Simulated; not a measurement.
# Rh8La4, RPBE: a self-consistent calculation at fixed positions

Program: an electronic-structure code (development build), plane waves with its own PAW datasets. The cell is disordered. It was generated, and needn't be a real material.

## Input

Lengths are in Å, energies in eV and positions fractional. Keys for the starting density, mixing and convergence are left out.

```yaml
crystal:
  lattice:
    - [5.788162, -0.587691, 0.851016]
    - [-0.390745, 5.843892, 0.786467]
    - [-0.728362, 0.918974, 7.312832]
  atoms:
    - { symbol: Rh, position: [0.604968, 0.583237, 0.046262] }
    - { symbol: Rh, position: [0.867953, 0.762394, 0.703528] }
    - { symbol: Rh, position: [0.284768, 0.919438, 0.626599] }
    - { symbol: Rh, position: [0.652307, 0.950261, 0.438283] }
    - { symbol: Rh, position: [0.144192, 0.678641, 0.948332] }
    - { symbol: Rh, position: [0.558132, 0.145737, 0.117327] }
    - { symbol: Rh, position: [0.582945, 0.983202, 0.843174] }
    - { symbol: Rh, position: [0.366356, 0.285328, 0.362996] }
    - { symbol: La, position: [0.461814, 0.441822, 0.690626] }
    - { symbol: La, position: [0.949758, 0.269258, 0.589506] }
    - { symbol: La, position: [0.23241, 0.741367, 0.307586] }
    - { symbol: La, position: [0.039614, 0.174938, 0.02922] }
kpoints:
  mp_grid: { grid: [3, 3, 3], shift: [0.5, 0.0, 0.5] }
magnetization:
  spin_polarized: false
scf:
  occupations: { method: fermi_dirac }
  lower_state_search: "off"
hamiltonian:
  pseudopotentials: { kind: paw }
  xc: rpbe
basis:
  ecutwfc: 420
```

## Result

- Free energy: -76322.2775 eV per cell, -6360.1898 eV per atom (its zero depends on the PAW datasets)
- Energy extrapolated to zero smearing: -76322.0598 eV per cell
- Valence electrons: 180
- k-points at the start of the run: 14
- Spin: not polarised

Electrons near each atom are the smooth valence density's integral over a sphere (radii in Å: Rh 1.40, La 1.40). The spheres may overlap, only waves up to 11 Å⁻¹ are summed, and the values aren't ionic charges.

| Atom | Electrons |
|---|---|
| Rh 1 | 16.20 |
| Rh 2 | 16.51 |
| Rh 3 | 16.66 |
| Rh 4 | 16.45 |
| Rh 5 | 16.35 |
| Rh 6 | 16.56 |
| Rh 7 | 16.53 |
| Rh 8 | 16.48 |
| La 9 | 8.48 |
| La 10 | 8.51 |
| La 11 | 8.50 |
| La 12 | 8.35 |

Long-wave Fourier components of the smooth valence density, as the integral over the cell of the density times exp(-iG·r), in electrons:

| h k l | d, Å | Re | Im |
|---|---|---|---|
| 0 0 1 | 7.130 | 4.64 | 14.4 |
| 1 0 0 | 5.802 | -32.6 | -1.80 |
| 0 1 0 | 5.633 | 24.1 | 12.7 |
| 0 1 1 | 5.142 | -42.9 | 13.4 |
| 1 0 1 | 4.675 | -9.24 | 24.5 |
| 1 -1 0 | 4.407 | -11.3 | -6.28 |
| 1 0 -1 | 4.344 | 3.65 | -9.04 |
| 1 -1 -1 | 4.035 | -11.0 | 0.23 |
| 0 1 -1 | 3.936 | 9.44 | -2.33 |
| 1 1 0 | 3.754 | -14.6 | 24.9 |
| 1 1 1 | 3.685 | 18.4 | -2.26 |
| 0 0 2 | 3.565 | 12.2 | -5.20 |
| 1 -1 1 | 3.515 | -6.20 | -6.98 |
| 0 1 2 | 3.462 | -6.70 | 1.07 |

This state isn't known to be the ground state.
